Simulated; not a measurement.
# Li2PbSiS4, a composed functional: a self-consistent calculation at fixed positions

Program: an electronic-structure code (development build), plane waves with its own PAW datasets. The cell is strained, with displaced atoms. It was generated, and needn't be a real material.

## Input

Lengths are in Å, energies in eV and positions fractional. Keys for the starting density, mixing and convergence are left out.

```yaml
crystal:
  lattice:
    - [-3.259002, 3.234045, 3.92151]
    - [3.190838, -3.189823, 3.827602]
    - [3.308337, 3.239158, -3.884559]
  atoms:
    - { symbol: Li, position: [0.741756, 0.24683, 0.492103] }
    - { symbol: Li, position: [0.239671, 0.751147, 0.494908] }
    - { symbol: Pb, position: [0.516282, 0.51839, 0.019611] }
    - { symbol: Si, position: [0.004594, 0.006505, 0.002269] }
    - { symbol: S, position: [0.340042, 0.333494, 0.373947] }
    - { symbol: S, position: [0.658527, 0.057533, 0.002729] }
    - { symbol: S, position: [0.968007, 0.960296, 0.611069] }
    - { symbol: S, position: [0.028893, 0.654705, 0.990351] }
kpoints:
  mp_grid: { grid: [4, 4, 4], shift: [0.0, 0.5, 0.0] }
magnetization:
  spin_polarized: false
scf:
  occupations: { method: methfessel_paxton, width: 0.0467 }
  lower_state_search: "off"
hamiltonian:
  pseudopotentials: { kind: paw }
  xc: { exchange: { slater: 0.83, b88: 0.17 }, correlation: pbe }
basis:
  ecutwfc: 420
```

## Result

- Free energy: -16037.2029 eV per cell, -2004.6504 eV per atom (its zero depends on the PAW datasets)
- Energy extrapolated to zero smearing: -16037.2029 eV per cell
- Valence electrons: 48
- k-points at the start of the run: 32
- Spin: not polarised

Electrons near each atom are the smooth valence density's integral over a sphere (radii in Å: Li 1.40, Pb 1.40, Si 1.40, S 1.32). The spheres may overlap, only waves up to 11 Å⁻¹ are summed, and the values aren't ionic charges.

| Atom | Electrons |
|---|---|
| Li 1 | 2.83 |
| Li 2 | 2.79 |
| Pb 3 | 11.77 |
| Si 4 | 4.18 |
| S 5 | 5.41 |
| S 6 | 5.33 |
| S 7 | 5.34 |
| S 8 | 5.38 |

Long-wave Fourier components of the smooth valence density, as its integral over the cell times exp(-iG·r), in electrons:

| h k l | d, Å | Re | Im |
|---|---|---|---|
| 1 0 -1 | 5.023 | -4.90 | -0.18 |
| 1 0 0 | 4.996 | -4.20 | 1.08 |
| 0 1 -1 | 4.939 | -4.63 | -0.30 |
| 0 1 0 | 4.936 | -4.35 | 0.47 |
| 0 0 1 | 4.621 | 10.1 | -1.59 |
| 1 -1 0 | 4.551 | 9.90 | -0.97 |
| 1 1 -1 | 3.874 | 1.89 | -0.89 |
| 1 -1 -1 | 3.249 | 3.95 | 1.31 |
| 1 -1 1 | 3.236 | 4.31 | -0.99 |
| 2 0 -1 | 2.980 | 11.3 | -8.54 |
| 1 1 -2 | 2.975 | 12.2 | 8.71 |
| 1 1 0 | 2.962 | 11.3 | 6.81 |
| 0 2 -1 | 2.920 | 11.0 | -9.52 |
| 1 0 -2 | 2.743 | -6.92 | 3.70 |

This state isn't known to be the ground state.
